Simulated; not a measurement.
# RbH3, r2SCAN: a self-consistent calculation at fixed positions

Program: an electronic-structure code (development build), plane waves with its own PAW datasets. The system is an isolated atom, molecule or cluster in a periodic box.

## Input

Lengths are in Å, energies in eV and positions fractional. Keys for the starting density, mixing and convergence are left out.

```yaml
crystal:
  lattice:
    - [14.661854, 0.0, 0.0]
    - [0.0, 14.661854, 0.0]
    - [0.0, 0.0, 14.661854]
  atoms:
    - { symbol: Rb, position: [0.5, 0.5, 0.5] }
    - { symbol: H, position: [0.644077396, 0.5, 0.559189417] }
    - { symbol: H, position: [0.427961302, 0.624774685, 0.559189417] }
    - { symbol: H, position: [0.427961302, 0.375225315, 0.559189417] }
kpoints:
  mp_grid: { grid: [1, 1, 1], shift: [0.0, 0.0, 0.0] }
magnetization:
  spin_polarized: false
scf:
  occupations: { method: gaussian, width: 0.1928 }
  lower_state_search: "off"
hamiltonian:
  pseudopotentials: { kind: paw }
  xc: r2scan
basis:
  ecutwfc: 500
```

## Result

- Free energy: -3318.9408 eV per cell, -829.7352 eV per atom (its zero depends on the PAW datasets)
- Energy extrapolated to zero smearing: -3318.8317 eV per cell
- Valence electrons: 12
- k-points at the start of the run: 1
- Spin: not polarised

Electrons near each atom are the smooth valence density's integral over a sphere (radii in Å: Rb 1.40, H 0.66). The spheres may overlap, only waves up to 11 Å⁻¹ are summed, and the values aren't ionic charges.

| Atom | Electrons |
|---|---|
| Rb 1 | 7.49 |
| H 2 | 0.51 |
| H 3 | 0.51 |
| H 4 | 0.51 |

Long-wave Fourier components of the smooth valence density, as its integral over the cell times exp(-iG·r), in electrons:

| h k l | d, Å | Re | Im |
|---|---|---|---|
| 0 0 1 | 14.662 | -11.4 | 1.33 |
| 0 1 0 | 14.662 | -10.9 | 0.00 |
| 1 0 0 | 14.662 | -10.9 | -0.11 |
| 0 1 1 | 10.367 | 10.4 | -1.03 |
| 0 1 -1 | 10.367 | 10.4 | 1.03 |
| 1 0 1 | 10.367 | 10.4 | -0.94 |
| 1 0 -1 | 10.367 | 10.4 | 1.13 |
| 1 1 0 | 10.367 | 9.97 | -0.20 |
| 1 -1 0 | 10.367 | 9.97 | -0.20 |
| 1 1 1 | 8.465 | -9.47 | 0.96 |
| 1 1 -1 | 8.465 | -9.61 | -0.60 |
| 1 -1 1 | 8.465 | -9.47 | 0.96 |
| 1 -1 -1 | 8.465 | -9.61 | -0.60 |
| 0 0 2 | 7.331 | 9.80 | -2.25 |

This state isn't known to be the ground state.
